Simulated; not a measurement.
# O2Cl2Ti2, r2SCAN: a self-consistent calculation at fixed positions

Program: an electronic-structure code (development build), plane waves with its own PAW datasets. The cell is a slab in vacuum. It was generated, and needn't be a real material.

## Input

Lengths are in Å, energies in eV and positions fractional. Keys for the starting density, mixing and convergence are left out.

```yaml
crystal:
  lattice:
    - [3.859692, 0.0, 0.0]
    - [0.024191, 3.297054, 0.0]
    - [0.0, 0.0, 23.20526625]
  atoms:
    - { symbol: O, position: [0.819416, 0.78039, 0.38662499] }
    - { symbol: O, position: [0.187577, 0.197325, 0.41835367] }
    - { symbol: Cl, position: [0.183698, 0.287793, 0.63370384] }
    - { symbol: Cl, position: [0.699944, 0.698468, 0.51873573] }
    - { symbol: Ti, position: [0.310528, 0.669735, 0.36629616] }
    - { symbol: Ti, position: [0.682594, 0.243349, 0.44473865] }
kpoints:
  mp_grid: { grid: [5, 6, 1], shift: [0.0, 0.0, 0.0] }
magnetization:
  spin_polarized: false
scf:
  occupations: { method: fermi_dirac }
  lower_state_search: "off"
hamiltonian:
  pseudopotentials: { kind: paw }
  xc: r2scan
efield:
  axis: 3
  dipole_correction: true
basis:
  ecutwfc: 500
```

## Result

- Free energy: -8316.7181 eV per cell, -1386.1197 eV per atom (its zero depends on the PAW datasets)
- Energy extrapolated to zero smearing: -8316.5764 eV per cell
- Valence electrons: 50
- k-points at the start of the run: 16
- Spin: not polarised

Electrons near each atom are the smooth valence density's integral over a sphere (radii in Å: O 0.95, Cl 1.28, Ti 1.40). The spheres may overlap, only waves up to 11 Å⁻¹ are summed, and the values aren't ionic charges.

| Atom | Electrons |
|---|---|
| O 1 | 5.75 |
| O 2 | 5.77 |
| Cl 3 | 5.88 |
| Cl 4 | 6.24 |
| Ti 5 | 11.14 |
| Ti 6 | 11.23 |

Long-wave Fourier components of the smooth valence density, as its integral over the cell times exp(-iG·r), in electrons:

| h k l | d, Å | Re | Im |
|---|---|---|---|
| 0 0 1 | 23.205 | -40.2 | -13.7 |
| 0 0 2 | 11.603 | 17.2 | 21.3 |
| 0 0 3 | 7.735 | 5.52 | -20.4 |
| 0 0 4 | 5.801 | -16.5 | 13.0 |
| 0 0 5 | 4.641 | 13.8 | -3.46 |
| 0 0 6 | 3.868 | -3.85 | -3.65 |
| 1 0 0 | 3.860 | -2.15 | -0.01 |
| 1 0 1 | 3.807 | 2.34 | -0.57 |
| 1 0 -1 | 3.807 | 2.18 | -5.27 |
| 1 0 2 | 3.662 | -3.27 | 6.32 |
| 1 0 -2 | 3.662 | -1.77 | 12.3 |
| 1 0 3 | 3.454 | 4.89 | -12.2 |
| 1 0 -3 | 3.454 | 0.78 | -15.4 |
| 0 0 7 | 3.315 | -4.52 | 6.06 |

This state isn't known to be the ground state.
